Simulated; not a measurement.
# SnMnF6, r2SCAN: a self-consistent calculation at fixed positions

Program: an electronic-structure code (development build), plane waves with its own PAW datasets. The cell matches entry 1537431 of the Crystallography Open Database, at 0.972 times its volume per atom.

## Input

Lengths are in Å, energies in eV and positions fractional. Keys for the starting density, mixing and convergence are left out.

```yaml
crystal:
  lattice:
    - [2.679646, 4.641276, 0.0]
    - [-2.679646, 4.641276, 0.0]
    - [0.0, -3.094184, 4.667835]
  atoms:
    - { symbol: Sn, position: [0.0, 0.0, 0.0] }
    - { symbol: Mn, position: [0.5, 0.5, 0.5] }
    - { symbol: F, position: [0.421, 0.809, 0.249] }
    - { symbol: F, position: [0.019, 0.421, 0.249] }
    - { symbol: F, position: [0.809, 0.019, 0.249] }
    - { symbol: F, position: [0.579, 0.191, 0.751] }
    - { symbol: F, position: [0.981, 0.579, 0.751] }
    - { symbol: F, position: [0.191, 0.981, 0.751] }
kpoints:
  mp_grid: { grid: [4, 4, 4], shift: [0.0, 0.0, 0.5] }
magnetization:
  spin_polarized: false
scf:
  occupations: { method: fermi_dirac }
  lower_state_search: "off"
hamiltonian:
  pseudopotentials: { kind: paw }
  xc: r2scan
basis:
  ecutwfc: 500
```

## Result

- Free energy: -14799.2008 eV per cell, -1849.9001 eV per atom (its zero depends on the PAW datasets)
- Energy extrapolated to zero smearing: -14799.0701 eV per cell
- Valence electrons: 71
- k-points at the start of the run: 12
- Spin: not polarised

Electrons near each atom are the smooth valence density's integral over a sphere (radii in Å: Sn 1.40, Mn 1.40, F 0.96). The spheres may overlap, only waves up to 11 Å⁻¹ are summed, and the values aren't ionic charges.

| Atom | Electrons |
|---|---|
| Sn 1 | 12.48 |
| Mn 2 | 13.40 |
| F 3 | 6.70 |
| F 4 | 6.70 |
| F 5 | 6.70 |
| F 6 | 6.70 |
| F 7 | 6.70 |
| F 8 | 6.70 |

Long-wave Fourier components of the smooth valence density, as its integral over the cell times exp(-iG·r), in electrons:

| h k l | d, Å | Re | Im |
|---|---|---|---|
| 0 0 1 | 4.668 | -1.62 | 0.00 |
| 0 1 0 | 4.406 | 4.11 | 0.00 |
| 1 0 0 | 4.406 | 4.11 | 0.00 |
| 1 1 -1 | 4.406 | 4.11 | 0.00 |
| 0 1 -1 | 3.869 | 16.8 | 0.00 |
| 1 0 -1 | 3.869 | 16.8 | 0.00 |
| 1 1 0 | 3.869 | 16.8 | 0.00 |
| 1 1 -2 | 2.795 | 20.9 | 0.00 |
| 0 1 1 | 2.795 | 20.9 | 0.00 |
| 1 0 1 | 2.795 | 20.9 | 0.00 |
| 1 2 -1 | 2.680 | 3.25 | 0.00 |
| 1 -1 0 | 2.680 | 3.25 | 0.00 |
| 2 1 -1 | 2.680 | 3.25 | 0.00 |
| 1 1 1 | 2.398 | -6.93 | 0.00 |

This state isn't known to be the ground state.
